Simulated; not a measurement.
# Fe4H4O8, PBE +U: a self-consistent calculation at fixed positions

Program: an electronic-structure code (development build), plane waves with its own PAW datasets. The cell matches entry 9002158 of the Crystallography Open Database, at 1.039 times its volume per atom.

## Input

Lengths are in Å, energies in eV and positions fractional. Keys for the starting density, mixing and convergence are left out.

```yaml
crystal:
  lattice:
    - [10.04086122, 0.0, 0.0]
    - [0.0, 3.05153698, 0.0]
    - [0.0, 0.0, 4.6388872]
  symmetry: { detect: false, time_reversal: true }
  atoms:
    - { symbol: Fe, position: [0.1459, 0.25, 0.9514], spin: 4.0 }
    - { symbol: Fe, position: [0.3541, 0.75, 0.4514], spin: 4.0 }
    - { symbol: Fe, position: [0.6459, 0.25, 0.5486], spin: 4.0 }
    - { symbol: Fe, position: [0.8541, 0.75, 0.0486], spin: 4.0 }
    - { symbol: H, position: [0.899, 0.25, 0.601] }
    - { symbol: H, position: [0.601, 0.75, 0.101] }
    - { symbol: H, position: [0.399, 0.25, 0.899] }
    - { symbol: H, position: [0.101, 0.75, 0.399] }
    - { symbol: O, position: [0.801, 0.25, 0.285] }
    - { symbol: O, position: [0.699, 0.75, 0.785] }
    - { symbol: O, position: [0.301, 0.25, 0.215] }
    - { symbol: O, position: [0.199, 0.75, 0.715] }
    - { symbol: O, position: [0.9483, 0.25, 0.804] }
    - { symbol: O, position: [0.5517, 0.75, 0.304] }
    - { symbol: O, position: [0.4483, 0.25, 0.696] }
    - { symbol: O, position: [0.0517, 0.75, 0.196] }
kpoints:
  mp_grid: { grid: [2, 6, 4], shift: [0.0, 0.5, 0.0] }
magnetization:
  spin_polarized: true
scf:
  occupations: { method: fermi_dirac, width: 0.0217 }
  lower_state_search: standard
hamiltonian:
  pseudopotentials: { kind: paw }
  xc: pbe
  hubbard: { projectors: atomic, sites: [{ species: Fe, l: d, u_eff: 1.77 }] }
basis:
  ecutwfc: 420
```

## Result

- Free energy: -22519.4368 eV per cell, -1407.4648 eV per atom (its zero depends on the PAW datasets)
- Energy extrapolated to zero smearing: -22519.4368 eV per cell
- Valence electrons: 116
- k-points at the start of the run: 24
- Spin: collinear
- Total spin moment of the cell: about 0.0 μB

Electrons near each atom are the smooth valence density's integral over a sphere (radii in Å: Fe 1.40, H 0.66, O 0.95). The spheres may overlap, only waves up to 11 Å⁻¹ are summed, and the values aren't ionic charges. The spin moments are the program's own, from other spheres that don't overlap.

| Atom | Electrons | Spin moment, μB |
|---|---|---|
| Fe 1 | 15.77 | -3.69 |
| Fe 2 | 15.77 | 3.69 |
| Fe 3 | 15.77 | -3.69 |
| Fe 4 | 15.77 | 3.69 |
| H 5 | 0.84 | 0.00 |
| H 6 | 0.84 | 0.00 |
| H 7 | 0.84 | 0.00 |
| H 8 | 0.84 | 0.00 |
| O 9 | 5.71 | 0.10 |
| O 10 | 5.71 | -0.10 |
| O 11 | 5.71 | 0.10 |
| O 12 | 5.71 | -0.10 |
| O 13 | 5.80 | 0.04 |
| O 14 | 5.80 | -0.04 |
| O 15 | 5.80 | 0.04 |
| O 16 | 5.80 | -0.04 |

Long-wave Fourier components of the smooth valence density, as its integral over the cell times exp(-iG·r), in electrons:

| h k l | d, Å | Re | Im |
|---|---|---|---|
| 2 0 0 | 5.020 | -13.4 | 0.00 |
| 1 0 1 | 4.211 | 33.5 | 0.00 |
| 1 0 -1 | 4.211 | 33.5 | 0.00 |
| 2 0 1 | 3.407 | 12.8 | 0.00 |
| 2 0 -1 | 3.407 | -12.8 | 0.00 |
| 3 0 1 | 2.714 | -30.7 | 0.00 |
| 3 0 -1 | 2.714 | -30.7 | 0.00 |
| 2 1 0 | 2.608 | -18.5 | 0.00 |
| 2 -1 0 | 2.608 | 18.5 | 0.00 |
| 0 1 1 | 2.549 | 12.6 | 0.00 |
| 0 1 -1 | 2.549 | -12.6 | 0.00 |
| 4 0 0 | 2.510 | -27.4 | 0.00 |
| 1 1 1 | 2.471 | -32.4 | 0.00 |
| 1 1 -1 | 2.471 | -32.4 | 0.00 |

This state isn't known to be the ground state.
